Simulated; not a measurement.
# RbCd4Te3, RPBE: a self-consistent calculation at fixed positions

Program: an electronic-structure code (development build), plane waves with its own PAW datasets. The cell is a known structure type with other elements put in, at an estimated volume. It was generated, and needn't be a real material.

## Input

Lengths are in Å, energies in eV and positions fractional. Keys for the starting density, mixing and convergence are left out.

```yaml
crystal:
  lattice:
    - [4.73749, 0.0, 0.0]
    - [-2.368745, 4.10279, 0.0]
    - [-2.368745, 1.367597, 13.037128]
  atoms:
    - { symbol: Rb, position: [0.5, 0.5, 0.5] }
    - { symbol: Cd, position: [0.08647, 0.91353, 0.25941] }
    - { symbol: Cd, position: [0.91353, 0.08647, 0.74059] }
    - { symbol: Cd, position: [0.30242, 0.69758, 0.90726] }
    - { symbol: Cd, position: [0.69758, 0.30242, 0.09274] }
    - { symbol: Te, position: [0.231, 0.769, 0.693] }
    - { symbol: Te, position: [0.769, 0.231, 0.307] }
    - { symbol: Te, position: [0.0, 0.0, 0.0] }
kpoints:
  mp_grid: { grid: [5, 5, 2], shift: [0.5, 0.5, 0.5] }
magnetization:
  spin_polarized: false
scf:
  occupations: { method: fermi_dirac }
  lower_state_search: "off"
hamiltonian:
  pseudopotentials: { kind: paw }
  xc: rpbe
basis:
  ecutwfc: 420
```

## Result

- Free energy: -57292.3552 eV per cell, -7161.5444 eV per atom (its zero depends on the PAW datasets)
- Energy extrapolated to zero smearing: -57292.2668 eV per cell
- Valence electrons: 137
- k-points at the start of the run: 15
- Spin: not polarised

Electrons near each atom are the smooth valence density's integral over a sphere (radii in Å: Rb 1.40, Cd 1.40, Te 1.40). The spheres may overlap, only waves up to 11 Å⁻¹ are summed, and the values aren't ionic charges.

| Atom | Electrons |
|---|---|
| Rb 1 | 7.47 |
| Cd 2 | 18.76 |
| Cd 3 | 18.76 |
| Cd 4 | 18.74 |
| Cd 5 | 18.74 |
| Te 6 | 14.23 |
| Te 7 | 14.23 |
| Te 8 | 14.11 |

Long-wave Fourier components of the smooth valence density, as its integral over the cell times exp(-iG·r), in electrons:

| h k l | d, Å | Re | Im |
|---|---|---|---|
| 0 0 1 | 13.037 | 26.4 | 0.00 |
| 0 0 2 | 6.519 | -21.5 | 0.00 |
| 0 0 3 | 4.346 | 27.7 | 0.00 |
| 0 1 0 | 4.080 | 25.7 | 0.00 |
| 1 0 0 | 4.080 | 25.7 | 0.00 |
| 1 -1 -1 | 4.080 | 25.7 | 0.00 |
| 0 1 1 | 4.015 | -15.7 | 0.00 |
| 1 -1 0 | 4.015 | -15.7 | 0.00 |
| 1 0 -1 | 4.015 | -15.7 | 0.00 |
| 0 1 -1 | 3.783 | 26.8 | 0.00 |
| 1 0 1 | 3.783 | 26.8 | 0.00 |
| 1 -1 -2 | 3.783 | 26.8 | 0.00 |
| 0 1 2 | 3.633 | -39.3 | 0.00 |
| 1 0 -2 | 3.633 | -39.3 | 0.00 |

This state isn't known to be the ground state.
